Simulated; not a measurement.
# CCl4, BLYP: a self-consistent calculation at fixed positions

Program: an electronic-structure code (development build), plane waves with its own PAW datasets. The system is an isolated atom, molecule or cluster in a periodic box.

## Input

Lengths are in Å, energies in eV and positions fractional. Keys for the starting density, mixing and convergence are left out.

```yaml
crystal:
  lattice:
    - [10.786254, 0.0, 0.0]
    - [0.0, 10.497392, 0.0]
    - [0.0, 0.0, 10.463268]
  atoms:
    - { symbol: C, position: [0.51947991, 0.530664302, 0.461863919] }
    - { symbol: Cl, position: [0.633311001, 0.623220666, 0.378008138] }
    - { symbol: Cl, position: [0.50612664, 0.376779334, 0.398042345] }
    - { symbol: Cl, position: [0.557480115, 0.521209328, 0.621991862] }
    - { symbol: Cl, position: [0.366688999, 0.60995118, 0.437636521] }
kpoints:
  mp_grid: { grid: [1, 1, 1], shift: [0.0, 0.0, 0.0] }
magnetization:
  spin_polarized: false
scf:
  occupations: { method: fermi_dirac }
  lower_state_search: "off"
hamiltonian:
  pseudopotentials: { kind: paw }
  xc: blyp
basis:
  ecutwfc: 420
```

## Result

- Free energy: -4590.5893 eV per cell, -918.1179 eV per atom (its zero depends on the PAW datasets)
- Energy extrapolated to zero smearing: -4590.5893 eV per cell
- Valence electrons: 32
- k-points at the start of the run: 1
- Spin: not polarised

Electrons near each atom are the smooth valence density's integral over a sphere (radii in Å: C 1.06, Cl 1.28). The spheres may overlap, only waves up to 11 Å⁻¹ are summed, and the values aren't ionic charges.

| Atom | Electrons |
|---|---|
| C 1 | 4.13 |
| Cl 2 | 6.29 |
| Cl 3 | 6.34 |
| Cl 4 | 6.37 |
| Cl 5 | 6.23 |

Long-wave Fourier components of the smooth valence density, as its integral over the cell times exp(-iG·r), in electrons:

| h k l | d, Å | Re | Im |
|---|---|---|---|
| 1 0 0 | 10.786 | -25.4 | 3.01 |
| 0 1 0 | 10.497 | -24.7 | 5.80 |
| 0 0 1 | 10.463 | -24.5 | -7.34 |
| 1 1 0 | 7.523 | 19.4 | -5.21 |
| 1 -1 0 | 7.523 | 20.3 | 0.24 |
| 1 0 1 | 7.510 | 19.6 | 3.76 |
| 1 0 -1 | 7.510 | 19.3 | -6.27 |
| 0 1 1 | 7.411 | 20.5 | -0.40 |
| 0 1 -1 | 7.411 | 17.5 | -8.72 |
| 1 1 1 | 6.108 | -15.2 | 1.42 |
| 1 1 -1 | 6.108 | -15.7 | 5.19 |
| 1 -1 1 | 6.108 | -14.6 | -4.46 |
| 1 -1 -1 | 6.108 | -15.5 | 2.38 |
| 2 0 0 | 5.393 | 11.6 | -4.81 |

This state isn't known to be the ground state.
